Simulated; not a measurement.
# Ba2Hg, r2SCAN: a self-consistent calculation at fixed positions

Program: an electronic-structure code (development build), plane waves with its own PAW datasets. The cell is strained, with displaced atoms. It was generated, and needn't be a real material.

## Input

Lengths are in Å, energies in eV and positions fractional. Keys for the starting density, mixing and convergence are left out.

```yaml
crystal:
  lattice:
    - [0.009892, 4.191403, 0.001673]
    - [4.200411, 0.009892, -0.025829]
    - [2.151859, 2.097623, -7.573337]
  atoms:
    - { symbol: Ba, position: [0.35661, 0.34233, 0.258809] }
    - { symbol: Ba, position: [0.636472, 0.662155, 0.736668] }
    - { symbol: Hg, position: [0.008208, 0.981228, 0.007128] }
kpoints:
  mp_grid: { grid: [5, 5, 3], shift: [0.5, 0.5, 0.5] }
magnetization:
  spin_polarized: false
scf:
  occupations: { method: fermi_dirac, width: 0.06 }
  lower_state_search: "off"
hamiltonian:
  pseudopotentials: { kind: paw }
  xc: r2scan
basis:
  ecutwfc: 500
```

## Result

- Free energy: -25757.9866 eV per cell, -8585.9955 eV per atom (its zero depends on the PAW datasets)
- Energy extrapolated to zero smearing: -25757.9628 eV per cell
- Valence electrons: 40
- k-points at the start of the run: 38
- Spin: not polarised

Electrons near each atom are the smooth valence density's integral over a sphere (radii in Å: Ba 1.40, Hg 1.40). The spheres may overlap, only waves up to 11 Å⁻¹ are summed, and the values aren't ionic charges.

| Atom | Electrons |
|---|---|
| Ba 1 | 7.35 |
| Ba 2 | 7.34 |
| Hg 3 | 18.61 |

Long-wave Fourier components of the smooth valence density, as its integral over the cell times exp(-iG·r), in electrons:

| h k l | d, Å | Re | Im |
|---|---|---|---|
| 0 0 1 | 7.561 | 17.4 | -0.85 |
| 0 1 1 | 4.060 | 7.00 | 1.13 |
| 1 0 0 | 4.040 | 8.69 | -0.94 |
| 1 0 1 | 4.038 | 7.78 | -1.74 |
| 0 1 0 | 4.034 | 9.61 | 1.87 |
| 0 0 2 | 3.780 | 5.20 | -1.59 |
| 0 1 2 | 3.247 | 18.2 | 0.45 |
| 1 0 -1 | 3.224 | 19.4 | -0.05 |
| 1 0 2 | 3.221 | 18.7 | -1.59 |
| 0 1 -1 | 3.207 | 19.6 | 1.95 |
| 1 1 1 | 2.974 | 18.9 | 0.41 |
| 1 -1 0 | 2.960 | 18.8 | -1.86 |
| 1 1 2 | 2.775 | 12.5 | -0.24 |
| 1 -1 -1 | 2.765 | 11.7 | -1.44 |

This state isn't known to be the ground state.
